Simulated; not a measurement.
# Br4O4Sc4, PBE: a self-consistent calculation at fixed positions

Program: an electronic-structure code (development build), plane waves with its own PAW datasets. The cell is a slab in vacuum. It was generated, and needn't be a real material.

## Input

Lengths are in Å, energies in eV and positions fractional. Keys for the starting density, mixing and convergence are left out.

```yaml
crystal:
  lattice:
    - [3.947918, 0.0, 0.0]
    - [0.260631, 9.058298, 0.0]
    - [0.0, 0.0, 16.209103]
  atoms:
    - { symbol: Br, position: [0.213506, 0.190255, 0.167576] }
    - { symbol: Br, position: [0.232543, 0.178846, 0.369799] }
    - { symbol: Br, position: [0.772371, 0.864273, 0.04553] }
    - { symbol: Br, position: [0.747178, 0.848659, 0.268101] }
    - { symbol: O, position: [0.775962, 0.464684, 0.045199] }
    - { symbol: O, position: [0.758779, 0.464668, 0.260352] }
    - { symbol: O, position: [0.261288, 0.55197, 0.159406] }
    - { symbol: O, position: [0.191592, 0.561639, 0.367232] }
    - { symbol: Sc, position: [0.290607, 0.403992, 0.055132] }
    - { symbol: Sc, position: [0.257834, 0.419488, 0.254387] }
    - { symbol: Sc, position: [0.705565, 0.588827, 0.176285] }
    - { symbol: Sc, position: [0.716819, 0.6198, 0.373811] }
kpoints:
  mp_grid: { grid: [5, 2, 1], shift: [0.5, 0.5, 0.0] }
magnetization:
  spin_polarized: false
scf:
  occupations: { method: fermi_dirac }
  lower_state_search: "off"
hamiltonian:
  pseudopotentials: { kind: paw }
  xc: pbe
basis:
  ecutwfc: 420
```

## Result

- Free energy: -21961.3278 eV per cell, -1830.1106 eV per atom (its zero depends on the PAW datasets)
- Energy extrapolated to zero smearing: -21961.2772 eV per cell
- Valence electrons: 96
- k-points at the start of the run: 5
- Spin: not polarised

Electrons near each atom are the smooth valence density's integral over a sphere (radii in Å: Br 1.40, O 0.95, Sc 1.40). The spheres may overlap, only waves up to 11 Å⁻¹ are summed, and the values aren't ionic charges.

| Atom | Electrons |
|---|---|
| Br 1 | 6.10 |
| Br 2 | 6.02 |
| Br 3 | 5.96 |
| Br 4 | 6.02 |
| O 5 | 5.63 |
| O 6 | 5.88 |
| O 7 | 5.85 |
| O 8 | 5.67 |
| Sc 9 | 9.68 |
| Sc 10 | 10.24 |
| Sc 11 | 10.71 |
| Sc 12 | 9.69 |

Long-wave Fourier components of the smooth valence density, as the integral over the cell of the density times exp(-iG·r), in electrons:

| h k l | d, Å | Re | Im |
|---|---|---|---|
| 0 0 1 | 16.209 | 16.1 | -68.2 |
| 0 1 0 | 9.058 | -41.9 | 1.42 |
| 0 0 2 | 8.105 | -16.7 | -6.70 |
| 0 1 1 | 7.907 | -6.19 | 27.5 |
| 0 1 -1 | 7.907 | -9.05 | -34.6 |
| 0 1 2 | 6.040 | 5.09 | 4.09 |
| 0 1 -2 | 6.040 | 14.0 | -6.50 |
| 0 0 3 | 5.403 | 11.0 | -8.69 |
| 0 1 3 | 4.640 | -1.16 | 4.09 |
| 0 1 -3 | 4.640 | -2.78 | -1.66 |
| 0 2 0 | 4.529 | 20.4 | -0.99 |
| 0 2 1 | 4.362 | 2.70 | 2.51 |
| 0 2 -1 | 4.362 | 12.8 | 31.3 |
| 0 0 4 | 4.052 | -3.10 | -7.40 |

This state isn't known to be the ground state.
